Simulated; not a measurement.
# Cs3CrF6, a composed functional: a self-consistent calculation at fixed positions

Program: an electronic-structure code (development build), plane waves with its own PAW datasets. The cell is a known structure type with other elements put in, then strained and with its atoms displaced. It was generated, and needn't be a real material.

## Input

Lengths are in Å, energies in eV and positions fractional. Keys for the starting density, mixing and convergence are left out.

```yaml
crystal:
  lattice:
    - [0.024486, 4.619266, 4.626657]
    - [4.657874, 0.090089, 4.561054]
    - [4.791759, 4.687547, -0.043795]
  atoms:
    - { symbol: Cs, position: [0.529031, 0.513209, 0.479834] }
    - { symbol: Cr, position: [0.008934, 0.003589, 0.007734] }
    - { symbol: F, position: [0.766153, 0.24394, 0.218432] }
    - { symbol: F, position: [0.2049, 0.801442, 0.219015] }
    - { symbol: F, position: [0.205948, 0.801009, 0.788698] }
    - { symbol: F, position: [0.764501, 0.227522, 0.783109] }
    - { symbol: F, position: [0.223994, 0.210017, 0.792063] }
    - { symbol: F, position: [0.781116, 0.797278, 0.21106] }
    - { symbol: Cs, position: [0.242746, 0.23526, 0.263846] }
    - { symbol: Cs, position: [0.730186, 0.762194, 0.764865] }
kpoints:
  mp_grid: { grid: [4, 4, 4], shift: [0.0, 0.5, 0.0] }
magnetization:
  spin_polarized: false
scf:
  occupations: { method: fermi_dirac, width: 0.0744 }
  lower_state_search: "off"
hamiltonian:
  pseudopotentials: { kind: paw }
  xc: { exchange: b88, correlation: pbe }
basis:
  ecutwfc: 420
```

## Result

- Free energy: -25332.7985 eV per cell, -2533.2799 eV per atom (its zero depends on the PAW datasets)
- Energy extrapolated to zero smearing: -25332.6455 eV per cell
- Valence electrons: 83
- k-points at the start of the run: 32
- Spin: not polarised

Electrons near each atom are the smooth valence density's integral over a sphere (radii in Å: Cs 1.40, Cr 1.40, F 0.96). The spheres may overlap, only waves up to 11 Å⁻¹ are summed, and the values aren't ionic charges.

| Atom | Electrons |
|---|---|
| Cs 1 | 6.82 |
| Cr 2 | 13.65 |
| F 3 | 6.69 |
| F 4 | 6.71 |
| F 5 | 6.68 |
| F 6 | 6.68 |
| F 7 | 6.69 |
| F 8 | 6.70 |
| Cs 9 | 6.70 |
| Cs 10 | 6.70 |

Long-wave Fourier components of the smooth valence density, as its integral over the cell times exp(-iG·r), in electrons:

| h k l | d, Å | Re | Im |
|---|---|---|---|
| 0 0 1 | 5.456 | 14.6 | -1.44 |
| 1 1 1 | 5.390 | 12.4 | -0.94 |
| 1 0 0 | 5.352 | 12.5 | 0.89 |
| 0 1 0 | 5.253 | 15.6 | -0.49 |
| 0 1 1 | 4.710 | 20.0 | 0.59 |
| 1 1 0 | 4.615 | 20.0 | -3.51 |
| 1 0 1 | 4.606 | 19.7 | -1.96 |
| 1 1 2 | 3.351 | 10.8 | -1.95 |
| 1 0 -1 | 3.336 | 10.9 | 0.18 |
| 2 1 1 | 3.269 | 9.97 | -2.45 |
| 1 2 1 | 3.258 | 10.8 | -0.18 |
| 0 1 -1 | 3.252 | 11.1 | -0.17 |
| 1 -1 0 | 3.238 | 10.7 | -4.43 |
| 0 1 2 | 2.873 | 3.84 | -0.57 |

This state isn't known to be the ground state.
